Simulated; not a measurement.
# As11Na3, PBE: a self-consistent calculation at fixed positions

Program: an electronic-structure code (development build), plane waves with its own PAW datasets. The cell is a known structure type with other elements put in, then strained and with its atoms displaced. It was generated, and needn't be a real material.

## Input

Lengths are in Å, energies in eV and positions fractional. Keys for the starting density, mixing and convergence are left out.

```yaml
crystal:
  lattice:
    - [6.808682, 3.962414, -0.006002]
    - [6.81598, -3.974971, 0.050362]
    - [3.323146, 0.040129, -5.923558]
  atoms:
    - { symbol: As, position: [0.732305, 0.241691, 0.524181] }
    - { symbol: As, position: [0.230078, 0.734099, 0.53714] }
    - { symbol: As, position: [0.389368, 0.93723, 0.269761] }
    - { symbol: As, position: [0.943667, 0.392843, 0.274726] }
    - { symbol: Na, position: [0.707257, 0.71045, 0.019526] }
    - { symbol: As, position: [0.195939, 0.182103, 0.043511] }
    - { symbol: As, position: [0.656608, 0.197262, 0.251325] }
    - { symbol: As, position: [0.197734, 0.647907, 0.270086] }
    - { symbol: Na, position: [0.409834, 0.411629, 0.795154] }
    - { symbol: Na, position: [0.996199, 0.008657, 0.996379] }
    - { symbol: As, position: [0.387167, 0.086761, 0.504843] }
    - { symbol: As, position: [0.092361, 0.382333, 0.515117] }
    - { symbol: As, position: [0.509858, 0.509517, 0.047083] }
    - { symbol: As, position: [0.91847, 0.919385, 0.722709] }
kpoints:
  mp_grid: { grid: [3, 3, 3], shift: [0.0, 0.0, 0.0] }
magnetization:
  spin_polarized: false
scf:
  occupations: { method: fermi_dirac }
  lower_state_search: "off"
hamiltonian:
  pseudopotentials: { kind: paw }
  xc: pbe
basis:
  ecutwfc: 420
```

## Result

- Free energy: -57874.9849 eV per cell, -4133.9275 eV per atom (its zero depends on the PAW datasets)
- Energy extrapolated to zero smearing: -57874.9839 eV per cell
- Valence electrons: 192
- k-points at the start of the run: 14
- Spin: not polarised

Electrons near each atom are the smooth valence density's integral over a sphere (radii in Å: As 1.40, Na 1.40). The spheres may overlap, only waves up to 11 Å⁻¹ are summed, and the values aren't ionic charges.

| Atom | Electrons |
|---|---|
| As 1 | 14.44 |
| As 2 | 14.53 |
| As 3 | 14.52 |
| As 4 | 14.47 |
| Na 5 | 8.56 |
| As 6 | 14.35 |
| As 7 | 14.38 |
| As 8 | 14.42 |
| Na 9 | 8.63 |
| Na 10 | 8.52 |
| As 11 | 14.27 |
| As 12 | 14.30 |
| As 13 | 14.42 |
| As 14 | 14.33 |

Long-wave Fourier components of the smooth valence density, as the integral over the cell of the density times exp(-iG·r), in electrons:

| h k l | d, Å | Re | Im |
|---|---|---|---|
| 0 1 0 | 6.630 | 2.32 | -23.2 |
| 1 0 0 | 6.577 | 2.32 | -23.4 |
| 1 1 0 | 5.952 | 17.6 | 2.77 |
| 0 0 1 | 5.934 | -16.2 | -33.4 |
| 1 1 1 | 5.864 | -18.2 | -2.82 |
| 1 0 1 | 5.190 | -15.9 | 20.9 |
| 0 1 1 | 5.131 | -14.0 | 17.5 |
| 1 -1 0 | 3.968 | -17.0 | -0.09 |
| 0 1 -1 | 3.943 | 3.75 | 1.20 |
| 1 0 -1 | 3.896 | -0.81 | 2.08 |
| 2 1 1 | 3.881 | -11.9 | -3.78 |
| 1 2 1 | 3.877 | -11.8 | -6.97 |
| 1 2 0 | 3.561 | -15.6 | 13.0 |
| 2 1 0 | 3.537 | -14.5 | 17.0 |

This state isn't known to be the ground state.
